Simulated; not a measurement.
# Au2Ca2Sn2, PBE with spin-orbit coupling: a self-consistent calculation at fixed positions

Program: an electronic-structure code (development build), plane waves with its own PAW datasets. The cell is a crystal's, with a point defect. It was generated, and needn't be a real material.

## Input

Lengths are in Å, energies in eV and positions fractional. Keys for the starting density, mixing and convergence are left out.

```yaml
crystal:
  lattice:
    - [-2.453398, 3.513133, 4.019374]
    - [4.482941, 0.007337, -0.252187]
    - [2.464965, 3.519747, -4.018713]
  atoms:
    - { symbol: Au, position: [0.903618, 0.678639, 0.556585] }
    - { symbol: Ca, position: [0.494202, 0.702568, 0.053642] }
    - { symbol: Sn, position: [0.330594, 0.061179, 0.227741] }
    - { symbol: Sn, position: [0.734173, 0.970876, 0.66233] }
    - { symbol: Au, position: [0.345112, 0.360458, 0.69066] }
    - { symbol: Ca, position: [0.920469, 0.393724, 0.152202] }
kpoints:
  mp_grid: { grid: [4, 5, 4], shift: [0.5, 0.0, 0.5] }
magnetization:
  noncollinear: true
  spin_orbit: true
scf:
  occupations: { method: gaussian, width: 0.0224 }
hamiltonian:
  pseudopotentials: { kind: paw_fr }
  xc: pbe
basis:
  ecutwfc: 420
```

## Result

- Free energy: -42057.4466 eV per cell, -7009.5744 eV per atom (its zero depends on the PAW datasets)
- Energy extrapolated to zero smearing: -42057.4463 eV per cell
- Valence electrons: 86
- k-points at the start of the run: 40
- Spin: spinor wavefunctions, with every site's spin moment under 0.01 μB

Electrons near each atom are the smooth valence density's integral over a sphere (radii in Å: Au 1.40, Ca 1.40, Sn 1.40). The spheres may overlap, only waves up to 11 Å⁻¹ are summed, and the values aren't ionic charges.

| Atom | Electrons |
|---|---|
| Au 1 | 18.12 |
| Ca 2 | 9.07 |
| Sn 3 | 12.60 |
| Sn 4 | 12.80 |
| Au 5 | 17.89 |
| Ca 6 | 8.66 |

Long-wave Fourier components of the smooth valence density, as its integral over the cell times exp(-iG·r), in electrons:

| h k l | d, Å | Re | Im |
|---|---|---|---|
| 1 0 0 | 5.209 | -3.55 | 0.67 |
| 0 0 1 | 5.207 | -13.2 | 9.80 |
| 1 -1 -1 | 4.068 | 1.54 | -7.91 |
| 1 0 -1 | 3.875 | -4.80 | -5.93 |
| 0 1 1 | 3.773 | -0.59 | -11.8 |
| 1 -1 0 | 3.762 | 10.9 | -4.74 |
| 0 1 0 | 3.692 | -3.49 | 2.14 |
| 1 0 1 | 3.516 | -16.5 | -9.48 |
| 1 -1 -2 | 2.840 | -5.61 | 3.35 |
| 2 -1 -1 | 2.836 | -19.5 | 3.97 |
| 0 1 2 | 2.664 | -6.83 | 23.7 |
| 2 -1 0 | 2.657 | -16.8 | -19.0 |
| 2 0 0 | 2.604 | -3.26 | 28.1 |
| 0 0 2 | 2.603 | -7.80 | -29.4 |

This state isn't known to be the ground state.
